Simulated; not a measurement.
# F4Ge2N2, r2SCAN: a self-consistent calculation at fixed positions

Program: an electronic-structure code (development build), plane waves with its own PAW datasets. The cell is a known structure type with other elements put in, at an estimated volume. It was generated, and needn't be a real material.

## Input

Lengths are in Å, energies in eV and positions fractional. Keys for the starting density, mixing and convergence are left out.

```yaml
crystal:
  lattice:
    - [4.344839, 2.6899, 0.0]
    - [4.344839, -2.6899, 0.0]
    - [0.0, 0.0, -4.85982]
  atoms:
    - { symbol: F, position: [0.424, 0.826, 0.932] }
    - { symbol: F, position: [0.576, 0.174, 0.432] }
    - { symbol: F, position: [0.174, 0.576, 0.932] }
    - { symbol: F, position: [0.826, 0.424, 0.432] }
    - { symbol: Ge, position: [0.129, 0.871, 0.0] }
    - { symbol: Ge, position: [0.871, 0.129, 0.5] }
    - { symbol: "N", position: [0.915, 0.085, 0.797] }
    - { symbol: "N", position: [0.085, 0.915, 0.297] }
kpoints:
  mp_grid: { grid: [4, 4, 4], shift: [0.5, 0.5, 0.5] }
magnetization:
  spin_polarized: false
scf:
  occupations: { method: cold, width: 0.0117 }
  lower_state_search: "off"
hamiltonian:
  pseudopotentials: { kind: paw }
  xc: r2scan
basis:
  ecutwfc: 500
```

## Result

- Free energy: -12593.5461 eV per cell, -1574.1933 eV per atom (its zero depends on the PAW datasets)
- Energy extrapolated to zero smearing: -12593.5461 eV per cell
- Valence electrons: 66
- k-points at the start of the run: 12
- Spin: not polarised

Electrons near each atom are the smooth valence density's integral over a sphere (radii in Å: F 0.96, Ge 1.40, N 1.02). The spheres may overlap, only waves up to 11 Å⁻¹ are summed, and the values aren't ionic charges.

| Atom | Electrons |
|---|---|
| F 1 | 7.10 |
| F 2 | 7.10 |
| F 3 | 7.10 |
| F 4 | 7.10 |
| Ge 5 | 20.13 |
| Ge 6 | 20.13 |
| N 7 | 5.74 |
| N 8 | 5.74 |

Long-wave Fourier components of the smooth valence density, as its integral over the cell times exp(-iG·r), in electrons:

| h k l | d, Å | Re | Im |
|---|---|---|---|
| 0 1 0 | 4.574 | 17.6 | 0.00 |
| 1 0 0 | 4.574 | 17.6 | 0.00 |
| 1 1 0 | 4.345 | 30.7 | 0.00 |
| 0 1 1 | 3.331 | -2.77 | 27.6 |
| 0 1 -1 | 3.331 | 2.77 | 27.6 |
| 1 0 1 | 3.331 | 2.77 | -27.6 |
| 1 0 -1 | 3.331 | -2.77 | -27.6 |
| 1 -1 0 | 2.690 | -14.7 | 0.00 |
| 1 2 0 | 2.550 | 21.7 | 0.00 |
| 2 1 0 | 2.550 | 21.7 | 0.00 |
| 0 0 2 | 2.430 | 24.7 | 17.8 |
| 1 -1 1 | 2.353 | -9.11 | -5.38 |
| 1 -1 -1 | 2.353 | 9.11 | -5.38 |
| 0 2 0 | 2.287 | 2.00 | 0.00 |

This state isn't known to be the ground state.
